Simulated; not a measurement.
# Bi2, r2SCAN: a self-consistent calculation at fixed positions

Program: an electronic-structure code (development build), plane waves with its own PAW datasets. The cell is strained, with displaced atoms. It was generated, and needn't be a real material.

## Input

Lengths are in Å, energies in eV and positions fractional. Keys for the starting density, mixing and convergence are left out.

```yaml
crystal:
  lattice:
    - [2.225619, 4.121703, -0.131143]
    - [-2.325714, 4.179493, -0.060628]
    - [-0.080822, -0.126902, 5.252635]
  atoms:
    - { symbol: Bi, position: [0.309674, 0.365958, 0.295883] }
    - { symbol: Bi, position: [0.630594, 0.709775, 0.785702] }
kpoints:
  mp_grid: { grid: [5, 5, 4], shift: [0.5, 0.0, 0.0] }
magnetization:
  spin_polarized: false
scf:
  occupations: { method: gaussian, width: 0.2628 }
  lower_state_search: "off"
hamiltonian:
  pseudopotentials: { kind: paw }
  xc: r2scan
basis:
  ecutwfc: 500
```

## Result

- Free energy: -24820.5494 eV per cell, -12410.2747 eV per atom (its zero depends on the PAW datasets)
- Energy extrapolated to zero smearing: -24820.5136 eV per cell
- Valence electrons: 30
- k-points at the start of the run: 51
- Spin: not polarised

Electrons near each atom are the smooth valence density's integral over a sphere (radii in Å: Bi 1.40). The spheres may overlap, only waves up to 11 Å⁻¹ are summed, and the values aren't ionic charges.

| Atom | Electrons |
|---|---|
| Bi 1 | 12.59 |
| Bi 2 | 12.59 |

Long-wave Fourier components of the smooth valence density, as its integral over the cell times exp(-iG·r), in electrons:

| h k l | d, Å | Re | Im |
|---|---|---|---|
| 0 0 1 | 5.246 | -0.75 | 0.20 |
| 1 1 0 | 4.146 | -10.2 | 0.51 |
| 0 1 0 | 4.032 | -9.29 | 2.25 |
| 1 0 0 | 3.945 | -10.5 | -1.99 |
| 1 1 -1 | 3.331 | -14.5 | -3.02 |
| 1 0 -1 | 3.232 | 13.1 | 6.25 |
| 0 1 1 | 3.205 | -12.7 | 6.87 |
| 0 1 -1 | 3.189 | 14.9 | 0.27 |
| 1 1 1 | 3.180 | 14.0 | -4.42 |
| 1 0 1 | 3.080 | -13.3 | 0.91 |
| 0 0 2 | 2.623 | -11.6 | 6.52 |
| 1 2 0 | 2.390 | 11.3 | -3.35 |
| 2 1 0 | 2.335 | 11.3 | 1.56 |
| 1 -1 0 | 2.274 | 9.97 | 4.52 |

This state isn't known to be the ground state.
